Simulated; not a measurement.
# BaF6Cr, PBE +U: a self-consistent calculation at fixed positions

Program: an electronic-structure code (development build), plane waves with its own PAW datasets. The cell is strained, with displaced atoms. It was generated, and needn't be a real material.

## Input

Lengths are in Å, energies in eV and positions fractional. Keys for the starting density, mixing and convergence are left out.

```yaml
crystal:
  lattice:
    - [3.569706, 2.225278, 2.429699]
    - [-3.616662, 2.159489, 2.560518]
    - [-0.080453, -4.301433, 2.421009]
  atoms:
    - { symbol: Ba, position: [0.496437, 0.498626, 0.494463] }
    - { symbol: F, position: [0.248526, 0.902027, 0.259573] }
    - { symbol: F, position: [0.273035, 0.2534, 0.905993] }
    - { symbol: F, position: [0.909135, 0.262012, 0.264524] }
    - { symbol: F, position: [0.731913, 0.102478, 0.731774] }
    - { symbol: F, position: [0.093423, 0.738505, 0.739057] }
    - { symbol: F, position: [0.753375, 0.743188, 0.102787] }
    - { symbol: Cr, position: [0.00941, 0.996458, 0.999585], spin: 3.0 }
kpoints:
  mp_grid: { grid: [4, 4, 4], shift: [0.5, 0.5, 0.5] }
magnetization:
  spin_polarized: true
scf:
  occupations: { method: methfessel_paxton, width: 0.1487 }
hamiltonian:
  pseudopotentials: { kind: paw }
  xc: pbe
  hubbard:
    projectors: all-electron-ortho-atomic
    sites: [{ species: Cr, l: d, u_eff: 3.69 }]
    double_counting: amf
total_charge: -1
basis:
  ecutwfc: 420
```

## Result

- Free energy: -14180.6528 eV per cell, -1772.5816 eV per atom (its zero depends on the PAW datasets)
- Energy extrapolated to zero smearing: -14180.6528 eV per cell
- Valence electrons: 67
- k-points at the start of the run: 32
- Spin: collinear
- Total spin moment of the cell: about 1.0 μB

Electrons near each atom are the smooth valence density's integral over a sphere (radii in Å: Ba 1.40, F 0.96, Cr 1.40). The spheres may overlap, only waves up to 11 Å⁻¹ are summed, and the values aren't ionic charges. The spin moments are the program's own, from other spheres that don't overlap.

| Atom | Electrons | Spin moment, μB |
|---|---|---|
| Ba 1 | 7.34 | 0.00 |
| F 2 | 6.83 | 0.06 |
| F 3 | 6.76 | 0.00 |
| F 4 | 6.76 | 0.00 |
| F 5 | 6.77 | 0.04 |
| F 6 | 6.78 | 0.00 |
| F 7 | 6.76 | 0.00 |
| Cr 8 | 15.38 | 0.68 |

Eigenvalues of the Hubbard occupation matrices (spin up; spin down):

- Cr 8 3d: 0.11 0.23 0.24 0.98 0.98; 0.12 0.13 0.23 0.26 0.98

Long-wave Fourier components of the smooth valence density, as its integral over the cell times exp(-iG·r), in electrons:

| h k l | d, Å | Re | Im |
|---|---|---|---|
| 0 1 0 | 4.872 | 14.4 | 0.02 |
| 0 0 1 | 4.827 | 13.7 | -0.48 |
| 1 0 0 | 4.767 | 14.7 | -0.83 |
| 1 0 -1 | 3.738 | 12.1 | 0.12 |
| 0 1 -1 | 3.677 | 11.8 | 0.22 |
| 1 -1 0 | 3.591 | 11.8 | -2.38 |
| 1 1 0 | 3.249 | 14.0 | 0.84 |
| 0 1 1 | 3.225 | 14.4 | 0.54 |
| 1 0 1 | 3.127 | 13.3 | -2.08 |
| 1 1 -1 | 2.998 | 15.3 | 0.20 |
| 1 -1 -1 | 2.934 | 15.3 | -0.88 |
| 1 -1 1 | 2.831 | 15.9 | -2.90 |
| 1 1 1 | 2.469 | -20.1 | -0.04 |
| 0 2 0 | 2.436 | -6.06 | 0.14 |

This state isn't known to be the ground state.
